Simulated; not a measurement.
# ZrSi2, a composed functional: a self-consistent calculation at fixed positions

Program: an electronic-structure code (development build), plane waves with its own PAW datasets. The cell is a known structure type with other elements put in, at an estimated volume. It was generated, and needn't be a real material.

## Input

Lengths are in Å, energies in eV and positions fractional. Keys for the starting density, mixing and convergence are left out.

```yaml
crystal:
  lattice:
    - [3.692065, 0.0, 0.0]
    - [-1.846033, 3.197424, 0.0]
    - [0.0, 0.0, 4.986685]
  atoms:
    - { symbol: Zr, position: [0.0, 0.0, 0.0] }
    - { symbol: Si, position: [0.3333, 0.6667, 0.4] }
    - { symbol: Si, position: [0.6667, 0.3333, 0.6] }
kpoints:
  mp_grid: { grid: [6, 6, 4], shift: [0.0, 0.0, 0.0] }
magnetization:
  spin_polarized: false
scf:
  occupations: { method: fermi_dirac }
  lower_state_search: "off"
hamiltonian:
  pseudopotentials: { kind: paw }
  xc: { exchange: { slater: 0.72, rpw86: 0.28 }, correlation: lyp }
basis:
  ecutwfc: 420
```

## Result

- Free energy: -5304.5531 eV per cell, -1768.1844 eV per atom (its zero depends on the PAW datasets)
- Energy extrapolated to zero smearing: -5304.4968 eV per cell
- Valence electrons: 20
- k-points at the start of the run: 47
- Spin: not polarised

Electrons near each atom are the smooth valence density's integral over a sphere (radii in Å: Zr 1.40, Si 1.40). The spheres may overlap, only waves up to 11 Å⁻¹ are summed, and the values aren't ionic charges.

| Atom | Electrons |
|---|---|
| Zr 1 | 9.92 |
| Si 2 | 3.57 |
| Si 3 | 3.57 |

Long-wave Fourier components of the smooth valence density, as its integral over the cell times exp(-iG·r), in electrons:

| h k l | d, Å | Re | Im |
|---|---|---|---|
| 0 0 1 | 4.987 | 4.86 | 0.00 |
| 0 1 0 | 3.197 | 4.98 | 0.00 |
| 1 0 0 | 3.197 | 4.98 | 0.00 |
| 1 -1 0 | 3.197 | 4.98 | 0.00 |
| 0 1 1 | 2.692 | 6.50 | 0.00 |
| 0 1 -1 | 2.692 | 4.92 | 0.00 |
| 1 0 1 | 2.692 | 4.92 | 0.00 |
| 1 0 -1 | 2.692 | 6.50 | 0.00 |
| 1 -1 1 | 2.692 | 6.50 | 0.00 |
| 1 -1 -1 | 2.692 | 4.93 | 0.00 |
| 0 0 2 | 2.493 | 4.98 | 0.00 |
| 0 1 2 | 1.966 | 3.07 | 0.00 |
| 0 1 -2 | 1.966 | 3.03 | 0.00 |
| 1 0 2 | 1.966 | 3.03 | 0.00 |

This state isn't known to be the ground state.
